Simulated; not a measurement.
# Ni3Pd3Sn3, PBE: a self-consistent calculation at fixed positions

Program: an electronic-structure code (development build), plane waves with its own PAW datasets. The cell is a known structure type with other elements put in, then strained and with its atoms displaced. It was generated, and needn't be a real material.

## Input

Lengths are in Å, energies in eV and positions fractional. Keys for the starting density, mixing and convergence are left out.

```yaml
crystal:
  lattice:
    - [7.191435, -0.009024, 0.005118]
    - [-3.603533, 6.269823, -0.0172]
    - [0.00256, -0.008455, 3.598359]
  atoms:
    - { symbol: Ni, position: [0.023543, 0.996824, 0.516086] }
    - { symbol: Pd, position: [0.606425, 0.989155, 0.555149] }
    - { symbol: Pd, position: [0.399785, 0.37291, 0.486588] }
    - { symbol: Pd, position: [0.997155, 0.606509, 0.493896] }
    - { symbol: Sn, position: [0.26785, 0.000285, 0.006854] }
    - { symbol: Sn, position: [0.739641, 0.744091, 0.037215] }
    - { symbol: Sn, position: [0.029363, 0.255766, 0.00139] }
    - { symbol: Ni, position: [0.383318, 0.667294, 0.01571] }
    - { symbol: Ni, position: [0.66921, 0.323559, 0.003085] }
kpoints:
  mp_grid: { grid: [3, 3, 5], shift: [0.5, 0.0, 0.0] }
magnetization:
  spin_polarized: false
scf:
  occupations: { method: fermi_dirac }
  lower_state_search: "off"
hamiltonian:
  pseudopotentials: { kind: paw }
  xc: pbe
basis:
  ecutwfc: 420
```

## Result

- Free energy: -56510.5191 eV per cell, -6278.9466 eV per atom (its zero depends on the PAW datasets)
- Energy extrapolated to zero smearing: -56510.3966 eV per cell
- Valence electrons: 150
- k-points at the start of the run: 23
- Spin: not polarised

Electrons near each atom are the smooth valence density's integral over a sphere (radii in Å: Ni 1.38, Pd 1.40, Sn 1.40). The spheres may overlap, only waves up to 11 Å⁻¹ are summed, and the values aren't ionic charges.

| Atom | Electrons |
|---|---|
| Ni 1 | 17.93 |
| Pd 2 | 17.12 |
| Pd 3 | 17.16 |
| Pd 4 | 17.05 |
| Sn 5 | 12.31 |
| Sn 6 | 12.33 |
| Sn 7 | 12.25 |
| Ni 8 | 17.48 |
| Ni 9 | 17.33 |

Long-wave Fourier components of the smooth valence density, as its integral over the cell times exp(-iG·r), in electrons:

| h k l | d, Å | Re | Im |
|---|---|---|---|
| 0 1 0 | 6.265 | 4.27 | -0.58 |
| 1 -1 0 | 6.244 | 7.43 | -2.07 |
| 1 0 0 | 6.231 | -3.93 | -0.40 |
| 1 -2 0 | 3.616 | 18.9 | 6.50 |
| 1 1 0 | 3.608 | 11.3 | 3.36 |
| 0 0 1 | 3.598 | 3.63 | -0.03 |
| 2 -1 0 | 3.596 | 13.9 | -21.9 |
| 0 2 0 | 3.133 | 4.46 | 1.55 |
| 0 1 -1 | 3.127 | -14.7 | -7.68 |
| 1 -1 1 | 3.123 | -12.1 | 2.85 |
| 2 -2 0 | 3.122 | 2.42 | 3.27 |
| 1 0 -1 | 3.118 | -15.4 | 3.27 |
| 2 0 0 | 3.115 | 17.3 | -4.12 |
| 1 0 1 | 3.115 | -19.4 | 2.83 |

This state isn't known to be the ground state.
